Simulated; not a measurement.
# O8Ta2Lu2, r2SCAN: a self-consistent calculation at fixed positions

Program: an electronic-structure code (development build), plane waves with its own PAW datasets. The cell is a known structure type with other elements put in, at an estimated volume. It was generated, and needn't be a real material.

## Input

Lengths are in Å, energies in eV and positions fractional. Keys for the starting density, mixing and convergence are left out.

```yaml
crystal:
  lattice:
    - [5.188527, 0.0, 0.0]
    - [0.0, 5.337274, 0.0]
    - [-0.563173, 0.0, 4.973744]
  atoms:
    - { symbol: O, position: [0.492, 0.4355, 0.2681] }
    - { symbol: O, position: [0.008, 0.4355, 0.7319] }
    - { symbol: O, position: [0.508, 0.5645, 0.7319] }
    - { symbol: O, position: [0.992, 0.5645, 0.2681] }
    - { symbol: Ta, position: [0.25, 0.3055, 0.0] }
    - { symbol: Ta, position: [0.75, 0.6945, 0.0] }
    - { symbol: Lu, position: [0.25, 0.7557, 0.5] }
    - { symbol: Lu, position: [0.75, 0.2443, 0.5] }
    - { symbol: O, position: [0.1014, 0.084, 0.2511] }
    - { symbol: O, position: [0.3986, 0.084, 0.7489] }
    - { symbol: O, position: [0.8986, 0.916, 0.7489] }
    - { symbol: O, position: [0.6014, 0.916, 0.2511] }
kpoints:
  mp_grid: { grid: [4, 4, 4], shift: [0.5, 0.0, 0.5] }
magnetization:
  spin_polarized: false
scf:
  occupations: { method: cold, width: 0.0407 }
  lower_state_search: "off"
hamiltonian:
  pseudopotentials: { kind: paw }
  xc: r2scan
total_charge: 2
basis:
  ecutwfc: 500
```

## Result

- Free energy: -53965.1322 eV per cell, -4497.0943 eV per atom (its zero depends on the PAW datasets)
- Energy extrapolated to zero smearing: -53965.1330 eV per cell
- Valence electrons: 122
- k-points at the start of the run: 24
- Spin: not polarised

Electrons near each atom are the smooth valence density's integral over a sphere (radii in Å: O 0.95, Ta 1.40, Lu 1.40). The spheres may overlap, only waves up to 11 Å⁻¹ are summed, and the values aren't ionic charges.

| Atom | Electrons |
|---|---|
| O 1 | 5.88 |
| O 2 | 5.88 |
| O 3 | 5.88 |
| O 4 | 5.88 |
| Ta 5 | 11.81 |
| Ta 6 | 11.81 |
| Lu 7 | 23.29 |
| Lu 8 | 23.29 |
| O 9 | 5.63 |
| O 10 | 5.63 |
| O 11 | 5.63 |
| O 12 | 5.63 |

Long-wave Fourier components of the smooth valence density, as its integral over the cell times exp(-iG·r), in electrons:

| h k l | d, Å | Re | Im |
|---|---|---|---|
| 0 1 0 | 5.337 | -6.41 | 0.00 |
| 0 0 1 | 4.974 | -26.0 | 0.00 |
| 1 1 0 | 3.708 | 17.0 | 0.00 |
| 1 -1 0 | 3.708 | -17.0 | 0.00 |
| 0 1 1 | 3.639 | -4.60 | 0.00 |
| 0 1 -1 | 3.639 | -4.60 | 0.00 |
| 1 1 -1 | 3.095 | -47.3 | 0.00 |
| 1 -1 -1 | 3.095 | 47.3 | 0.00 |
| 1 1 1 | 2.864 | -44.9 | 0.00 |
| 1 -1 1 | 2.864 | 44.9 | 0.00 |
| 0 2 0 | 2.669 | -20.9 | 0.00 |
| 2 0 0 | 2.578 | -21.1 | 0.00 |
| 0 0 2 | 2.487 | 9.60 | 0.00 |
| 2 0 -1 | 2.402 | 31.2 | 0.00 |

This state isn't known to be the ground state.
